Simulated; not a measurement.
# Rb2Fe4S6, r2SCAN: a self-consistent calculation at fixed positions

Program: an electronic-structure code (development build), plane waves with its own PAW datasets. The cell is disordered. It was generated, and needn't be a real material.

## Input

Lengths are in Å, energies in eV and positions fractional. Keys for the starting density, mixing and convergence are left out.

```yaml
crystal:
  lattice:
    - [7.990387, 0.007685, 1.202335]
    - [0.339646, 5.513114, -0.656515]
    - [-2.232633, -0.517377, 6.845729]
  atoms:
    - { symbol: Rb, position: [0.689884, 0.584038, 0.891889] }
    - { symbol: Rb, position: [0.371224, 0.965916, 0.217859] }
    - { symbol: Fe, position: [0.97481, 0.831295, 0.283962] }
    - { symbol: Fe, position: [0.12149, 0.529959, 0.901174] }
    - { symbol: Fe, position: [0.967118, 0.106126, 0.974209] }
    - { symbol: Fe, position: [0.323057, 0.744752, 0.621652] }
    - { symbol: S, position: [0.002712, 0.187537, 0.598103] }
    - { symbol: S, position: [0.121467, 0.413781, 0.367535] }
    - { symbol: S, position: [0.318155, 0.264834, 0.653879] }
    - { symbol: S, position: [0.680988, 0.025304, 0.641503] }
    - { symbol: S, position: [0.743919, 0.20337, 0.354284] }
    - { symbol: S, position: [0.942428, 0.758869, 0.634386] }
kpoints:
  mp_grid: { grid: [3, 4, 3], shift: [0.5, 0.0, 0.0] }
magnetization:
  spin_polarized: false
scf:
  occupations: { method: fermi_dirac }
  lower_state_search: "off"
hamiltonian:
  pseudopotentials: { kind: paw }
  xc: r2scan
basis:
  ecutwfc: 500
```

## Result

- Free energy: -29918.1096 eV per cell, -2493.1758 eV per atom (its zero depends on the PAW datasets)
- Energy extrapolated to zero smearing: -29917.7669 eV per cell
- Valence electrons: 118
- k-points at the start of the run: 19
- Spin: not polarised

Electrons near each atom are the smooth valence density's integral over a sphere (radii in Å: Rb 1.40, Fe 1.40, S 1.32). The spheres may overlap, only waves up to 11 Å⁻¹ are summed, and the values aren't ionic charges.

| Atom | Electrons |
|---|---|
| Rb 1 | 7.47 |
| Rb 2 | 7.47 |
| Fe 3 | 15.01 |
| Fe 4 | 14.99 |
| Fe 5 | 14.92 |
| Fe 6 | 14.90 |
| S 7 | 5.09 |
| S 8 | 5.09 |
| S 9 | 5.12 |
| S 10 | 5.07 |
| S 11 | 5.06 |
| S 12 | 5.11 |

Long-wave Fourier components of the smooth valence density, as the integral over the cell of the density times exp(-iG·r), in electrons:

| h k l | d, Å | Re | Im |
|---|---|---|---|
| 1 0 0 | 7.969 | 35.2 | -13.4 |
| 0 0 1 | 6.980 | -0.18 | 11.3 |
| 1 0 -1 | 5.722 | 6.71 | 12.1 |
| 0 1 0 | 5.448 | 7.98 | 13.3 |
| 1 0 1 | 4.880 | 22.4 | -1.16 |
| 0 1 -1 | 4.776 | -6.16 | 7.92 |
| 1 1 0 | 4.520 | 12.5 | 9.60 |
| 1 -1 0 | 4.475 | -6.69 | 13.2 |
| 1 1 -1 | 4.330 | -8.63 | -5.52 |
| 2 0 0 | 3.985 | 10.5 | 6.43 |
| 0 1 1 | 3.934 | -5.86 | -24.7 |
| 1 -1 1 | 3.898 | -9.73 | -1.44 |
| 2 0 -1 | 3.726 | 5.93 | 0.24 |
| 1 -1 -1 | 3.648 | 25.6 | 12.6 |

This state isn't known to be the ground state. Spin polarisation was switched off, and a magnetic state may lie much lower.
